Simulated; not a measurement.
# AgCd2Au, r2SCAN0: a self-consistent calculation at fixed positions

Program: an electronic-structure code (development build), plane waves with its own PAW datasets. The cell is strained, with displaced atoms. It was generated, and needn't be a real material.

## Input

Lengths are in Å, energies in eV and positions fractional. Keys for the starting density, mixing and convergence are left out.

```yaml
crystal:
  lattice:
    - [0.043153, 3.294142, 3.349324]
    - [3.377494, 0.036646, 3.355831]
    - [3.404469, 3.327624, 0.009671]
  atoms:
    - { symbol: Ag, position: [0.123385, 0.940967, 0.87802] }
    - { symbol: Cd, position: [0.215106, 0.259726, 0.24795] }
    - { symbol: Cd, position: [0.787863, 0.771851, 0.672747] }
    - { symbol: Au, position: [0.54628, 0.580932, 0.569077] }
kpoints:
  mp_grid: { grid: [3, 3, 3], shift: [0, 0, 0] }
magnetization:
  spin_polarized: false
scf:
  occupations: { method: fermi_dirac }
hamiltonian:
  pseudopotentials: { kind: paw }
  xc: r2scan0
basis:
  ecutwfc: 500
```

## Result

The hybrid ran on the mesh above. Its free energy and density were then corrected to a 5×5×5 mesh, by adding the change that an r2SCAN run showed between the two meshes.

- Free energy: -37295.5946 eV per cell, -9323.8987 eV per atom (its zero depends on the PAW datasets)
- Valence electrons: 78
- k-points at the start of the run: 14
- Spin: not polarised

Electrons near each atom are the smooth valence density's integral over a sphere (radii in Å: Ag 1.40, Cd 1.40, Au 1.40). The spheres may overlap, only waves up to 11 Å⁻¹ are summed, and the values aren't ionic charges.

| Atom | Electrons |
|---|---|
| Ag 1 | 18.56 |
| Cd 2 | 18.96 |
| Cd 3 | 19.40 |
| Au 4 | 18.60 |

Long-wave Fourier components of the smooth valence density, as its integral over the cell times exp(-iG·r), in electrons:

| h k l | d, Å | Re | Im |
|---|---|---|---|
| 1 1 1 | 3.886 | 8.21 | 18.5 |
| 0 0 1 | 3.872 | -9.24 | 14.4 |
| 0 1 0 | 3.830 | 2.55 | 12.0 |
| 1 0 0 | 3.820 | 3.98 | -6.26 |
| 0 1 1 | 3.369 | -14.8 | -2.24 |
| 1 1 0 | 3.348 | -6.19 | -11.6 |
| 1 0 1 | 3.292 | -4.78 | -15.3 |
| 1 2 1 | 2.380 | 28.3 | -1.14 |
| 1 1 2 | 2.380 | 23.7 | 8.56 |
| 1 0 -1 | 2.369 | 28.4 | -14.0 |
| 2 1 1 | 2.348 | 30.8 | -10.2 |
| 0 1 -1 | 2.346 | 38.2 | -11.8 |
| 1 -1 0 | 2.330 | 34.2 | -5.33 |
| 1 2 2 | 2.041 | 1.75 | 13.6 |

This state isn't known to be the ground state.
